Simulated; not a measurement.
# F6CdTi, PBE: a self-consistent calculation at fixed positions

Program: an electronic-structure code (development build), plane waves with its own PAW datasets. The cell matches entry 1527894 of the Crystallography Open Database, at 1.017 times its volume per atom.

## Input

Lengths are in Å, energies in eV and positions fractional. Keys for the starting density, mixing and convergence are left out.

```yaml
crystal:
  lattice:
    - [5.389794, 0.0, 0.0]
    - [-2.694897, 4.667703, 0.0]
    - [-2.694897, 1.555901, 4.756292]
  atoms:
    - { symbol: F, position: [0.385, 0.96, 0.21] }
    - { symbol: F, position: [0.04, 0.215, 0.21] }
    - { symbol: F, position: [0.785, 0.615, 0.21] }
    - { symbol: F, position: [0.615, 0.04, 0.79] }
    - { symbol: F, position: [0.96, 0.785, 0.79] }
    - { symbol: F, position: [0.215, 0.385, 0.79] }
    - { symbol: Cd, position: [0.0, 0.0, 0.0] }
    - { symbol: Ti, position: [0.5, 0.5, 0.5] }
kpoints:
  mp_grid: { grid: [4, 4, 4], shift: [0.0, 0.0, 0.0] }
magnetization:
  spin_polarized: false
scf:
  occupations: { method: fermi_dirac, width: 0.0157 }
  lower_state_search: "off"
hamiltonian:
  pseudopotentials: { kind: paw }
  xc: pbe
basis:
  ecutwfc: 420
```

## Result

- Free energy: -15599.8458 eV per cell, -1949.9807 eV per atom (its zero depends on the PAW datasets)
- Energy extrapolated to zero smearing: -15599.8455 eV per cell
- Valence electrons: 74
- k-points at the start of the run: 14
- Spin: not polarised

Electrons near each atom are the smooth valence density's integral over a sphere (radii in Å: F 0.96, Cd 1.40, Ti 1.40). The spheres may overlap, only waves up to 11 Å⁻¹ are summed, and the values aren't ionic charges.

| Atom | Electrons |
|---|---|
| F 1 | 6.69 |
| F 2 | 6.69 |
| F 3 | 6.69 |
| F 4 | 6.69 |
| F 5 | 6.69 |
| F 6 | 6.69 |
| Cd 7 | 20.20 |
| Ti 8 | 9.94 |

Long-wave Fourier components of the smooth valence density, as its integral over the cell times exp(-iG·r), in electrons:

| h k l | d, Å | Re | Im |
|---|---|---|---|
| 0 0 1 | 4.756 | 17.0 | 0.00 |
| 0 1 0 | 4.436 | 12.9 | 0.00 |
| 1 0 0 | 4.436 | 12.9 | 0.00 |
| 1 -1 -1 | 4.436 | 12.9 | 0.00 |
| 0 1 1 | 3.906 | 24.0 | 0.00 |
| 1 0 -1 | 3.906 | 24.0 | 0.00 |
| 1 -1 0 | 3.906 | 24.0 | 0.00 |
| 0 1 -1 | 2.834 | 21.5 | 0.00 |
| 1 0 1 | 2.834 | 21.5 | 0.00 |
| 1 -1 -2 | 2.834 | 21.5 | 0.00 |
| 1 1 0 | 2.695 | 4.54 | 0.00 |
| 1 -2 -1 | 2.695 | 4.54 | 0.00 |
| 2 -1 -1 | 2.695 | 4.54 | 0.00 |
| 0 1 2 | 2.435 | 1.45 | 0.00 |

This state isn't known to be the ground state.
